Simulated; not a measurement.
# Li3Tl3Rh5Mg5, PBE: a self-consistent calculation at fixed positions

Program: an electronic-structure code (development build), plane waves with its own PAW datasets. The cell is a stack of two films. It was generated, and needn't be a real material.

## Input

Lengths are in Å, energies in eV and positions fractional. Keys for the starting density, mixing and convergence are left out.

```yaml
crystal:
  lattice:
    - [3.242771, -0.01178, -0.008534]
    - [-0.01178, 3.269696, 0.013705]
    - [-0.067173, 0.10787, 25.712239]
  atoms:
    - { symbol: Li, position: [0.156463, 0.614829, 0.037908] }
    - { symbol: Li, position: [0.1317, 0.503748, 0.18158] }
    - { symbol: Li, position: [0.120581, 0.58875, 0.332134] }
    - { symbol: Tl, position: [0.610125, 0.050859, 0.109384] }
    - { symbol: Tl, position: [0.635968, 0.043879, 0.25887] }
    - { symbol: Tl, position: [0.614907, 0.058973, 0.407046] }
    - { symbol: Rh, position: [0.952035, 0.119633, 0.520834] }
    - { symbol: Rh, position: [0.951273, 0.022913, 0.63246] }
    - { symbol: Rh, position: [0.979135, 0.078119, 0.740225] }
    - { symbol: Rh, position: [0.93736, 0.073945, 0.848928] }
    - { symbol: Rh, position: [0.951466, 0.060077, 0.9613] }
    - { symbol: Mg, position: [0.455976, 0.598142, 0.469389] }
    - { symbol: Mg, position: [0.492954, 0.563718, 0.576188] }
    - { symbol: Mg, position: [0.45088, 0.54397, 0.690177] }
    - { symbol: Mg, position: [0.530368, 0.542458, 0.796188] }
    - { symbol: Mg, position: [0.467603, 0.583557, 0.903236] }
kpoints:
  mp_grid: { grid: [6, 6, 1], shift: [0.0, 0.5, 0.5] }
magnetization:
  spin_polarized: false
scf:
  occupations: { method: fermi_dirac }
  lower_state_search: "off"
hamiltonian:
  pseudopotentials: { kind: paw }
  xc: pbe
basis:
  ecutwfc: 420
```

## Result

- Free energy: -76581.5569 eV per cell, -4786.3473 eV per atom (its zero depends on the PAW datasets)
- Energy extrapolated to zero smearing: -76581.3890 eV per cell
- Valence electrons: 183
- k-points at the start of the run: 18
- Spin: not polarised

Electrons near each atom are the smooth valence density's integral over a sphere (radii in Å: Li 1.40, Tl 1.40, Rh 1.40, Mg 1.40). The spheres may overlap, only waves up to 11 Å⁻¹ are summed, and the values aren't ionic charges.

| Atom | Electrons |
|---|---|
| Li 1 | 2.73 |
| Li 2 | 2.66 |
| Li 3 | 2.67 |
| Tl 4 | 11.34 |
| Tl 5 | 11.33 |
| Tl 6 | 11.56 |
| Rh 7 | 16.31 |
| Rh 8 | 16.25 |
| Rh 9 | 16.34 |
| Rh 10 | 16.31 |
| Rh 11 | 16.03 |
| Mg 12 | 9.75 |
| Mg 13 | 9.40 |
| Mg 14 | 9.44 |
| Mg 15 | 9.50 |
| Mg 16 | 9.32 |

Long-wave Fourier components of the smooth valence density, as its integral over the cell times exp(-iG·r), in electrons:

| h k l | d, Å | Re | Im |
|---|---|---|---|
| 0 0 1 | 25.711 | -13.0 | 42.4 |
| 0 0 2 | 12.856 | 4.21 | 3.72 |
| 0 0 3 | 8.570 | -12.0 | 7.15 |
| 0 0 4 | 6.428 | 3.15 | 6.12 |
| 0 0 5 | 5.142 | -10.6 | -0.55 |
| 0 0 6 | 4.285 | -9.94 | 11.7 |
| 0 0 7 | 3.673 | 3.20 | 20.7 |
| 0 1 0 | 3.269 | 33.7 | -14.3 |
| 0 1 1 | 3.247 | 7.53 | -1.19 |
| 1 0 0 | 3.243 | 6.02 | 22.6 |
| 0 1 -1 | 3.240 | 2.23 | 0.27 |
| 1 0 -1 | 3.219 | 6.29 | -21.1 |
| 1 0 1 | 3.215 | 8.28 | 21.2 |
| 0 0 8 | 3.214 | 16.5 | 7.11 |

This state isn't known to be the ground state.
